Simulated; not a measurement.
# Zn2Sc2, PBE with spin-orbit coupling: a self-consistent calculation at fixed positions

Program: an electronic-structure code (development build), plane waves with its own PAW datasets. The cell is a known structure type with other elements put in, at an estimated volume, with no exact symmetry. It was generated, and needn't be a real material.

## Input

Lengths are in Å, energies in eV and positions fractional. Keys for the starting density, mixing and convergence are left out.

```yaml
crystal:
  lattice:
    - [6.6730241, 0.00060149, -0.01157487]
    - [0.00030024, 3.3358403, -0.00958642]
    - [-0.00578743, -0.00958642, 3.33972319]
  atoms:
    - { symbol: Zn, position: [0.251589, 0.479815, 0.509904] }
    - { symbol: Zn, position: [0.745066, 0.487003, 0.491318] }
    - { symbol: Sc, position: [0.00089, 0.969137, 0.02784] }
    - { symbol: Sc, position: [0.497385, 0.985874, 5.4e-05] }
kpoints:
  mp_grid: { grid: [3, 5, 5], shift: [0.0, 0.5, 0.0] }
magnetization:
  noncollinear: true
  spin_orbit: true
scf:
  occupations: { method: fermi_dirac, width: 0.0622 }
hamiltonian:
  pseudopotentials: { kind: paw_fr }
  xc: pbe
basis:
  ecutwfc: 420
```

## Result

- Free energy: -10911.4470 eV per cell, -2727.8618 eV per atom (its zero depends on the PAW datasets)
- Energy extrapolated to zero smearing: -10911.4246 eV per cell
- Valence electrons: 46
- k-points at the start of the run: 38
- Spin: spinor wavefunctions, with every site's spin moment under 0.01 μB

Electrons near each atom are the smooth valence density's integral over a sphere (radii in Å: Zn 1.40, Sc 1.40). The spheres may overlap, only waves up to 11 Å⁻¹ are summed, and the values aren't ionic charges.

| Atom | Electrons |
|---|---|
| Zn 1 | 11.37 |
| Zn 2 | 11.35 |
| Sc 3 | 9.50 |
| Sc 4 | 9.51 |

Long-wave Fourier components of the smooth valence density, as its integral over the cell times exp(-iG·r), in electrons:

| h k l | d, Å | Re | Im |
|---|---|---|---|
| 1 0 0 | 6.673 | -0.45 | -0.22 |
| 0 0 1 | 3.340 | -4.30 | -1.14 |
| 2 0 0 | 3.337 | -4.19 | -0.23 |
| 0 1 0 | 3.336 | -4.25 | 0.07 |
| 1 0 -1 | 2.991 | -0.74 | 0.95 |
| 1 1 0 | 2.984 | -0.12 | 0.51 |
| 1 -1 0 | 2.984 | 0.61 | -0.86 |
| 1 0 1 | 2.982 | 1.23 | -1.22 |
| 0 1 -1 | 2.367 | 23.9 | 3.79 |
| 2 0 -1 | 2.365 | 24.3 | 1.33 |
| 2 1 0 | 2.359 | 24.1 | 3.30 |
| 2 -1 0 | 2.359 | 24.1 | -2.48 |
| 2 0 1 | 2.356 | 24.2 | -0.51 |
| 0 1 1 | 2.353 | 24.2 | 1.97 |

This state isn't known to be the ground state.
